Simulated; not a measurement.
# Rh4K2, a composed functional: a self-consistent calculation at fixed positions

Program: an electronic-structure code (development build), plane waves with its own PAW datasets. The cell is a known structure type with other elements put in, then strained and with its atoms displaced. It was generated, and needn't be a real material.

## Input

Lengths are in Å, energies in eV and positions fractional. Keys for the starting density, mixing and convergence are left out.

```yaml
crystal:
  lattice:
    - [0.111279, 4.008463, 4.00204]
    - [4.016714, -0.027697, 4.141017]
    - [3.892469, 4.023193, 0.096548]
  atoms:
    - { symbol: Rh, position: [0.631612, 0.588116, 0.595514] }
    - { symbol: Rh, position: [0.118835, 0.628803, 0.62533] }
    - { symbol: Rh, position: [0.630391, 0.649657, 0.093996] }
    - { symbol: Rh, position: [0.670692, 0.112683, 0.603514] }
    - { symbol: K, position: [0.02065, 5.1e-05, 0.974602] }
    - { symbol: K, position: [0.284034, 0.245589, 0.243456] }
kpoints:
  mp_grid: { grid: [4, 4, 4], shift: [0.0, 0.5, 0.0] }
magnetization:
  spin_polarized: false
scf:
  occupations: { method: fermi_dirac, width: 0.094 }
  lower_state_search: "off"
hamiltonian:
  pseudopotentials: { kind: paw }
  xc: { exchange: { rpw86: 0.18, b88: 0.82 }, correlation: pbesol }
basis:
  ecutwfc: 420
```

## Result

- Free energy: -28825.9835 eV per cell, -4804.3306 eV per atom (its zero depends on the PAW datasets)
- Energy extrapolated to zero smearing: -28825.8269 eV per cell
- Valence electrons: 86
- k-points at the start of the run: 32
- Spin: not polarised

Electrons near each atom are the smooth valence density's integral over a sphere (radii in Å: Rh 1.40, K 1.40). The spheres may overlap, only waves up to 11 Å⁻¹ are summed, and the values aren't ionic charges.

| Atom | Electrons |
|---|---|
| Rh 1 | 16.05 |
| Rh 2 | 16.06 |
| Rh 3 | 16.05 |
| Rh 4 | 16.06 |
| K 5 | 7.95 |
| K 6 | 7.95 |

Long-wave Fourier components of the smooth valence density, as its integral over the cell times exp(-iG·r), in electrons:

| h k l | d, Å | Re | Im |
|---|---|---|---|
| 0 1 0 | 4.711 | -12.0 | 12.7 |
| 1 1 1 | 4.668 | -16.7 | -9.19 |
| 0 0 1 | 4.516 | -13.6 | 12.5 |
| 1 0 0 | 4.495 | -9.87 | 15.4 |
| 1 0 1 | 4.029 | -2.58 | 1.34 |
| 1 1 0 | 4.018 | 2.59 | 0.54 |
| 0 1 1 | 3.894 | 1.58 | 1.38 |
| 1 2 1 | 2.883 | 11.3 | -8.06 |
| 0 1 -1 | 2.860 | 10.1 | 3.51 |
| 2 1 1 | 2.830 | 9.04 | -9.96 |
| 1 -1 0 | 2.804 | 9.40 | -0.31 |
| 1 1 2 | 2.796 | 10.9 | -6.32 |
| 1 0 -1 | 2.717 | 7.84 | -6.79 |
| 1 2 0 | 2.465 | 16.5 | 14.8 |

This state isn't known to be the ground state.
